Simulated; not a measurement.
# Mn2Cr4O8, PBE +U: a self-consistent calculation at fixed positions

Program: an electronic-structure code (development build), plane waves with its own PAW datasets. The cell is strained, with displaced atoms. It was generated, and needn't be a real material.

## Input

Lengths are in Å, energies in eV and positions fractional. Keys for the starting density, mixing and convergence are left out.

```yaml
crystal:
  lattice:
    - [0.039021, 4.237416, 4.186521]
    - [4.229153, 0.01918, 4.206362]
    - [4.181485, 4.209589, 0.066847]
  atoms:
    - { symbol: Mn, position: [0.961702, 0.017186, 0.994084] }
    - { symbol: Mn, position: [0.235024, 0.240721, 0.296218] }
    - { symbol: Cr, position: [0.622663, 0.654226, 0.608738] }
    - { symbol: Cr, position: [0.128892, 0.607195, 0.622735] }
    - { symbol: Cr, position: [0.667668, 0.572631, 0.146757] }
    - { symbol: Cr, position: [0.593159, 0.153962, 0.605444] }
    - { symbol: O, position: [0.428634, 0.401479, 0.376421] }
    - { symbol: O, position: [0.408207, 0.886805, 0.858576] }
    - { symbol: O, position: [0.389795, 0.406228, 0.805442] }
    - { symbol: O, position: [0.85275, 0.417159, 0.81392] }
    - { symbol: O, position: [0.866642, 0.359192, 0.388101] }
    - { symbol: O, position: [0.848353, 0.874795, 0.862292] }
    - { symbol: O, position: [0.34323, 0.872088, 0.4163] }
    - { symbol: O, position: [0.850999, 0.856095, 0.433158] }
kpoints:
  mp_grid: { grid: [4, 4, 4], shift: [0.0, 0.0, 0.0] }
magnetization:
  spin_polarized: true
scf:
  occupations: { method: cold, width: 0.1693 }
hamiltonian:
  pseudopotentials: { kind: paw }
  xc: pbe
  hubbard:
    projectors: all-electron-ortho-atomic
    sites:
      - { species: Cr, l: d, u_eff: 4.04 }
      - { species: Mn, l: d, u_eff: 2.29 }
basis:
  ecutwfc: 420
```

## Result

- Free energy: -25838.8684 eV per cell, -1845.6335 eV per atom (its zero depends on the PAW datasets)
- Energy extrapolated to zero smearing: -25838.8684 eV per cell
- Valence electrons: 134
- k-points at the start of the run: 36
- Spin: collinear
- Total spin moment of the cell: about 6.0 μB

Electrons near each atom are the smooth valence density's integral over a sphere (radii in Å: Mn 1.40, Cr 1.40, O 0.95). The spheres may overlap, only waves up to 11 Å⁻¹ are summed, and the values aren't ionic charges. The spin moments are the program's own, from other spheres that don't overlap.

| Atom | Electrons | Spin moment, μB |
|---|---|---|
| Mn 1 | 14.54 | 3.75 |
| Mn 2 | 14.99 | -3.53 |
| Cr 3 | 14.44 | 2.28 |
| Cr 4 | 14.19 | 2.38 |
| Cr 5 | 14.30 | -2.19 |
| Cr 6 | 14.92 | 2.09 |
| O 7 | 6.05 | -0.01 |
| O 8 | 5.72 | 0.01 |
| O 9 | 5.80 | -0.03 |
| O 10 | 5.84 | 0.03 |
| O 11 | 5.88 | -0.05 |
| O 12 | 5.75 | 0.01 |
| O 13 | 5.79 | -0.01 |
| O 14 | 5.85 | 0.01 |

Long-wave Fourier components of the smooth valence density, as the integral over the cell of the density times exp(-iG·r), in electrons:

| h k l | d, Å | Re | Im |
|---|---|---|---|
| 1 1 1 | 4.883 | -4.36 | -6.53 |
| 0 1 0 | 4.854 | -8.03 | 0.97 |
| 1 0 0 | 4.823 | -5.64 | 10.4 |
| 0 0 1 | 4.780 | -17.1 | 7.95 |
| 1 0 1 | 4.214 | 7.12 | 4.60 |
| 0 1 1 | 4.185 | -1.08 | 2.21 |
| 1 1 0 | 4.162 | -0.73 | -0.77 |
| 1 2 1 | 2.982 | 21.2 | 8.17 |
| 2 1 1 | 2.978 | 20.5 | 9.11 |
| 1 -1 0 | 2.973 | 19.2 | -2.91 |
| 1 1 2 | 2.966 | 20.1 | 4.25 |
| 0 1 -1 | 2.945 | 22.9 | 0.00 |
| 1 0 -1 | 2.921 | 20.0 | 8.00 |
| 2 1 2 | 2.548 | 9.05 | -20.5 |

This state isn't known to be the ground state.
